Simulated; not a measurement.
# Zn2C3, PBE: a self-consistent calculation at fixed positions

Program: an electronic-structure code (development build), plane waves with its own PAW datasets. The cell is a known structure type with other elements put in, then strained and with its atoms displaced. It was generated, and needn't be a real material.

## Input

Lengths are in Å, energies in eV and positions fractional. Keys for the starting density, mixing and convergence are left out.

```yaml
crystal:
  lattice:
    - [2.370612, 2.309782, -0.025112]
    - [2.274546, -2.21104, 0.025045]
    - [-1.179799, 0.026499, -4.712572]
  atoms:
    - { symbol: Zn, position: [0.81539, 0.8018, 0.200581] }
    - { symbol: Zn, position: [0.190292, 0.190241, 0.793368] }
    - { symbol: C, position: [0.297433, 0.30481, 0.274199] }
    - { symbol: C, position: [0.687965, 0.702519, 0.740155] }
    - { symbol: C, position: [0.488083, 0.500811, 0.496344] }
kpoints:
  mp_grid: { grid: [6, 6, 4], shift: [0.5, 0.5, 0.0] }
magnetization:
  spin_polarized: false
scf:
  occupations: { method: fermi_dirac }
  lower_state_search: "off"
hamiltonian:
  pseudopotentials: { kind: paw }
  xc: pbe
basis:
  ecutwfc: 420
```

## Result

- Free energy: -7385.8735 eV per cell, -1477.1747 eV per atom (its zero depends on the PAW datasets)
- Energy extrapolated to zero smearing: -7385.8621 eV per cell
- Valence electrons: 36
- k-points at the start of the run: 72
- Spin: not polarised

Electrons near each atom are the smooth valence density's integral over a sphere (radii in Å: Zn 1.40, C 1.06). The spheres may overlap, only waves up to 11 Å⁻¹ are summed, and the values aren't ionic charges.

| Atom | Electrons |
|---|---|
| Zn 1 | 11.41 |
| Zn 2 | 11.41 |
| C 3 | 4.50 |
| C 4 | 4.30 |
| C 5 | 4.95 |

Long-wave Fourier components of the smooth valence density, as its integral over the cell times exp(-iG·r), in electrons:

| h k l | d, Å | Re | Im |
|---|---|---|---|
| 0 0 1 | 4.712 | 2.02 | 0.09 |
| 1 0 0 | 3.266 | 2.52 | -0.40 |
| 0 1 0 | 3.117 | 1.96 | 0.18 |
| 1 0 -1 | 2.912 | -6.02 | 1.00 |
| 0 1 -1 | 2.852 | -6.43 | -0.05 |
| 1 0 1 | 2.502 | 13.3 | 0.23 |
| 0 1 1 | 2.404 | 13.1 | 0.95 |
| 0 0 2 | 2.356 | -13.8 | -0.04 |
| 1 -1 0 | 2.259 | 18.8 | -0.26 |
| 1 1 -1 | 2.256 | -15.4 | -0.09 |
| 1 1 0 | 2.251 | -11.3 | 0.02 |
| 1 0 -2 | 2.075 | -12.0 | 0.67 |
| 0 1 -2 | 2.071 | -11.7 | 0.27 |
| 1 -1 1 | 2.054 | 1.58 | -0.26 |

This state isn't known to be the ground state.
